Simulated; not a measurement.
# Se4GeHgCu2, a composed functional: a self-consistent calculation at fixed positions

Program: an electronic-structure code (development build), plane waves with its own PAW datasets. The cell is a known structure type with other elements put in, then strained and with its atoms displaced. It was generated, and needn't be a real material.

## Input

Lengths are in Å, energies in eV and positions fractional. Keys for the starting density, mixing and convergence are left out.

```yaml
crystal:
  lattice:
    - [-0.070369, 5.754992, 0.028388]
    - [5.924684, -0.070369, 0.026163]
    - [2.902025, 2.815042, -5.54413]
  atoms:
    - { symbol: Se, position: [0.409057, 0.413449, 0.709955] }
    - { symbol: Se, position: [0.600903, 0.140724, 0.26698] }
    - { symbol: Se, position: [0.846822, 0.892349, 0.708131] }
    - { symbol: Se, position: [0.131145, 0.602418, 0.257382] }
    - { symbol: Ge, position: [0.524161, 0.501697, 0.019822] }
    - { symbol: Hg, position: [0.027503, 0.037157, 0.985065] }
    - { symbol: Cu, position: [0.750695, 0.239778, 0.499999] }
    - { symbol: Cu, position: [0.229415, 0.696618, 0.5187] }
kpoints:
  mp_grid: { grid: [4, 4, 3], shift: [0.5, 0.5, 0.0] }
magnetization:
  spin_polarized: false
scf:
  occupations: { method: fermi_dirac }
  lower_state_search: "off"
hamiltonian:
  pseudopotentials: { kind: paw }
  xc: { exchange: { rpbe: 0.77, rpw86: 0.23 }, correlation: lyp }
basis:
  ecutwfc: 420
```

## Result

- Free energy: -53334.0959 eV per cell, -6666.7620 eV per atom (its zero depends on the PAW datasets)
- Energy extrapolated to zero smearing: -53334.0842 eV per cell
- Valence electrons: 136
- k-points at the start of the run: 24
- Spin: not polarised

Electrons near each atom are the smooth valence density's integral over a sphere (radii in Å: Se 1.40, Ge 1.40, Hg 1.40, Cu 1.40). The spheres may overlap, only waves up to 11 Å⁻¹ are summed, and the values aren't ionic charges.

| Atom | Electrons |
|---|---|
| Se 1 | 15.19 |
| Se 2 | 15.13 |
| Se 3 | 15.17 |
| Se 4 | 15.12 |
| Ge 5 | 12.98 |
| Hg 6 | 18.59 |
| Cu 7 | 18.80 |
| Cu 8 | 18.62 |

Long-wave Fourier components of the smooth valence density, as its integral over the cell times exp(-iG·r), in electrons:

| h k l | d, Å | Re | Im |
|---|---|---|---|
| 0 0 1 | 5.571 | -14.8 | 1.35 |
| 0 1 0 | 5.250 | -3.51 | -5.59 |
| 0 1 1 | 5.210 | 3.33 | 1.24 |
| 1 0 0 | 5.133 | 1.52 | 0.95 |
| 1 0 1 | 5.091 | 0.80 | -1.49 |
| 1 -1 0 | 4.178 | -5.93 | 6.97 |
| 1 1 1 | 4.078 | -5.59 | -15.8 |
| 1 -1 -1 | 3.344 | 54.3 | -48.4 |
| 1 -1 1 | 3.341 | 44.5 | 37.5 |
| 1 1 0 | 3.312 | 53.6 | 45.8 |
| 1 1 2 | 3.270 | 57.3 | -46.3 |
| 0 1 -1 | 3.160 | 11.1 | -4.67 |
| 1 0 -1 | 3.135 | 4.92 | -3.21 |
| 0 1 2 | 3.134 | 7.64 | 3.58 |

This state isn't known to be the ground state.
